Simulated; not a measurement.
# Ba4Bi4Zn2, PBE: a self-consistent calculation at fixed positions

Program: an electronic-structure code (development build), plane waves with its own PAW datasets. The cell is disordered. It was generated, and needn't be a real material.

## Input

Lengths are in Å, energies in eV and positions fractional. Keys for the starting density, mixing and convergence are left out.

```yaml
crystal:
  lattice:
    - [7.637798, -0.23038, 0.992018]
    - [0.26726, 7.856243, 0.504537]
    - [1.49045, -0.329196, 6.72066]
  atoms:
    - { symbol: Ba, position: [0.590634, 0.451594, 0.772736] }
    - { symbol: Ba, position: [0.379823, 0.59678, 0.349482] }
    - { symbol: Ba, position: [0.977521, 0.836256, 0.223928] }
    - { symbol: Ba, position: [0.44678, 0.084801, 0.197275] }
    - { symbol: Bi, position: [0.015799, 0.258719, 0.493906] }
    - { symbol: Bi, position: [0.267466, 0.926112, 0.712255] }
    - { symbol: Bi, position: [0.082474, 0.470012, 0.845114] }
    - { symbol: Bi, position: [0.785415, 0.842956, 0.826981] }
    - { symbol: Zn, position: [0.644601, 0.06482, 0.564113] }
    - { symbol: Zn, position: [0.800021, 0.41849, 0.256713] }
kpoints:
  mp_grid: { grid: [3, 3, 3], shift: [0.0, 0.0, 0.5] }
magnetization:
  spin_polarized: false
scf:
  occupations: { method: fermi_dirac, width: 0.0209 }
  lower_state_search: "off"
hamiltonian:
  pseudopotentials: { kind: paw }
  xc: pbe
basis:
  ecutwfc: 420
```

## Result

- Free energy: -80024.9753 eV per cell, -8002.4975 eV per atom (its zero depends on the PAW datasets)
- Energy extrapolated to zero smearing: -80024.9692 eV per cell
- Valence electrons: 124
- k-points at the start of the run: 14
- Spin: not polarised

Electrons near each atom are the smooth valence density's integral over a sphere (radii in Å: Ba 1.40, Bi 1.40, Zn 1.40). The spheres may overlap, only waves up to 11 Å⁻¹ are summed, and the values aren't ionic charges.

| Atom | Electrons |
|---|---|
| Ba 1 | 7.37 |
| Ba 2 | 7.38 |
| Ba 3 | 7.36 |
| Ba 4 | 7.38 |
| Bi 5 | 12.84 |
| Bi 6 | 12.80 |
| Bi 7 | 12.80 |
| Bi 8 | 12.84 |
| Zn 9 | 11.05 |
| Zn 10 | 11.02 |

Long-wave Fourier components of the smooth valence density, as its integral over the cell times exp(-iG·r), in electrons:

| h k l | d, Å | Re | Im |
|---|---|---|---|
| 0 1 0 | 7.875 | 2.78 | -3.60 |
| 1 0 0 | 7.242 | 10.6 | 8.74 |
| 0 0 1 | 6.477 | -12.9 | 14.2 |
| 1 0 1 | 5.939 | 6.74 | 2.34 |
| 1 1 0 | 5.344 | -8.87 | -4.10 |
| 1 -1 0 | 5.318 | -15.3 | 2.97 |
| 0 1 1 | 5.050 | -17.8 | 24.2 |
| 0 1 -1 | 4.956 | -0.28 | 6.15 |
| 1 1 1 | 4.791 | -16.2 | 0.86 |
| 1 -1 1 | 4.693 | 0.38 | -10.5 |
| 1 0 -1 | 4.172 | -2.47 | -1.01 |
| 0 2 0 | 3.938 | 19.0 | 21.7 |
| 2 0 1 | 3.753 | 18.1 | -8.45 |
| 1 -1 -1 | 3.701 | 15.9 | -13.8 |

This state isn't known to be the ground state.
